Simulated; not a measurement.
# RbHgN3O6, r2SCAN: a self-consistent calculation at fixed positions

Program: an electronic-structure code (development build), plane waves with its own PAW datasets. The cell is strained, with displaced atoms. It was generated, and needn't be a real material.

## Input

Lengths are in Å, energies in eV and positions fractional. Keys for the starting density, mixing and convergence are left out.

```yaml
crystal:
  lattice:
    - [5.744819, -0.02397, -0.025037]
    - [-0.02397, 5.428603, 0.040096]
    - [-0.025037, 0.040096, 5.418145]
  atoms:
    - { symbol: Rb, position: [0.999683, 0.991658, 0.003277] }
    - { symbol: Hg, position: [0.484618, 0.518063, 0.492877] }
    - { symbol: "N", position: [0.982501, 0.487737, 0.472977] }
    - { symbol: "N", position: [0.518161, 0.971486, 0.494478] }
    - { symbol: "N", position: [0.500449, 0.49206, 0.015837] }
    - { symbol: O, position: [0.998472, 0.236433, 0.489867] }
    - { symbol: O, position: [0.013361, 0.751924, 0.515641] }
    - { symbol: O, position: [0.485368, 0.005987, 0.244781] }
    - { symbol: O, position: [0.500552, 0.012436, 0.760087] }
    - { symbol: O, position: [0.229619, 0.508222, 0.995947] }
    - { symbol: O, position: [0.782845, 0.520134, 0.97318] }
kpoints:
  mp_grid: { grid: [3, 4, 4], shift: [0.0, 0.0, 0.5] }
magnetization:
  spin_polarized: false
scf:
  occupations: { method: fermi_dirac }
  lower_state_search: "off"
hamiltonian:
  pseudopotentials: { kind: paw }
  xc: r2scan
basis:
  ecutwfc: 500
```

## Result

- Free energy: -21646.8115 eV per cell, -1967.8920 eV per atom (its zero depends on the PAW datasets)
- Energy extrapolated to zero smearing: -21646.6588 eV per cell
- Valence electrons: 80
- k-points at the start of the run: 24
- Spin: not polarised

Electrons near each atom are the smooth valence density's integral over a sphere (radii in Å: Rb 1.40, Hg 1.40, N 1.02, O 0.95). The spheres may overlap, only waves up to 11 Å⁻¹ are summed, and the values aren't ionic charges.

| Atom | Electrons |
|---|---|
| Rb 1 | 7.46 |
| Hg 2 | 18.38 |
| N 3 | 4.98 |
| N 4 | 5.02 |
| N 5 | 4.46 |
| O 6 | 5.61 |
| O 7 | 5.48 |
| O 8 | 5.61 |
| O 9 | 5.48 |
| O 10 | 5.41 |
| O 11 | 5.35 |

Long-wave Fourier components of the smooth valence density, as its integral over the cell times exp(-iG·r), in electrons:

| h k l | d, Å | Re | Im |
|---|---|---|---|
| 1 0 0 | 5.745 | -12.7 | -1.55 |
| 0 1 0 | 5.428 | -14.0 | 2.93 |
| 0 0 1 | 5.418 | -13.7 | -0.96 |
| 1 -1 0 | 3.962 | 5.64 | 2.41 |
| 1 0 -1 | 3.959 | 9.16 | 0.02 |
| 1 1 0 | 3.929 | 5.86 | -0.35 |
| 1 0 1 | 3.924 | 7.02 | 1.56 |
| 0 1 1 | 3.863 | 5.93 | -0.71 |
| 0 1 -1 | 3.807 | 7.23 | -1.81 |
| 1 -1 -1 | 3.224 | -1.71 | -3.60 |
| 1 1 1 | 3.187 | -3.01 | 1.24 |
| 1 1 -1 | 3.174 | -1.29 | 2.46 |
| 1 -1 1 | 3.173 | 0.65 | -4.61 |
| 2 0 0 | 2.872 | 32.9 | 3.02 |

This state isn't known to be the ground state.
